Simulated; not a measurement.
# Rh8, LDA: a self-consistent calculation at fixed positions

Program: an electronic-structure code (development build), plane waves with its own PAW datasets. The cell is strained, with displaced atoms. It was generated, and needn't be a real material.

## Input

Lengths are in Å, energies in eV and positions fractional. Keys for the starting density, mixing and convergence are left out.

```yaml
crystal:
  lattice:
    - [-0.022935, 3.864419, 3.933824]
    - [3.663482, 0.105975, 3.804914]
    - [3.737393, 3.809419, 0.032064]
  atoms:
    - { symbol: Rh, position: [0.990898, 0.997205, 0.015543] }
    - { symbol: Rh, position: [0.015085, 0.02335, 0.471195] }
    - { symbol: Rh, position: [0.971504, 0.476183, 0.066623] }
    - { symbol: Rh, position: [0.992764, 0.583662, 0.413297] }
    - { symbol: Rh, position: [0.500863, 0.986603, 0.99158] }
    - { symbol: Rh, position: [0.505658, 0.010227, 0.54177] }
    - { symbol: Rh, position: [0.507363, 0.536097, 0.04788] }
    - { symbol: Rh, position: [0.460724, 0.529593, 0.516847] }
kpoints:
  mp_grid: { grid: [4, 4, 4], shift: [0.0, 0.5, 0.0] }
magnetization:
  spin_polarized: false
scf:
  occupations: { method: fermi_dirac, width: 0.0146 }
  lower_state_search: "off"
hamiltonian:
  pseudopotentials: { kind: paw }
  xc: lda
basis:
  ecutwfc: 420
```

## Result

- Free energy: -50223.8967 eV per cell, -6277.9871 eV per atom (its zero depends on the PAW datasets)
- Energy extrapolated to zero smearing: -50223.8930 eV per cell
- Valence electrons: 136
- k-points at the start of the run: 32
- Spin: not polarised

Electrons near each atom are the smooth valence density's integral over a sphere (radii in Å: Rh 1.40). The spheres may overlap, only waves up to 11 Å⁻¹ are summed, and the values aren't ionic charges.

| Atom | Electrons |
|---|---|
| Rh 1 | 16.82 |
| Rh 2 | 16.71 |
| Rh 3 | 16.90 |
| Rh 4 | 17.04 |
| Rh 5 | 16.82 |
| Rh 6 | 16.64 |
| Rh 7 | 16.88 |
| Rh 8 | 16.61 |

Long-wave Fourier components of the smooth valence density, as its integral over the cell times exp(-iG·r), in electrons:

| h k l | d, Å | Re | Im |
|---|---|---|---|
| 1 0 0 | 4.443 | 0.10 | 0.39 |
| 1 1 1 | 4.409 | -2.89 | -10.7 |
| 0 0 1 | 4.363 | 0.83 | -14.5 |
| 0 1 0 | 4.249 | 2.31 | 8.70 |
| 1 1 0 | 3.850 | 1.35 | -2.71 |
| 1 0 1 | 3.781 | 1.90 | -9.79 |
| 0 1 1 | 3.711 | 2.12 | 10.5 |
| 2 1 1 | 2.757 | 2.41 | 14.9 |
| 1 0 -1 | 2.707 | -0.72 | 18.0 |
| 1 1 2 | 2.668 | 1.23 | -5.76 |
| 0 1 -1 | 2.642 | -2.83 | -12.3 |
| 1 2 1 | 2.638 | 3.21 | 5.37 |
| 1 -1 0 | 2.630 | 0.51 | 1.72 |
| 2 1 0 | 2.351 | 2.01 | -2.56 |

This state isn't known to be the ground state.
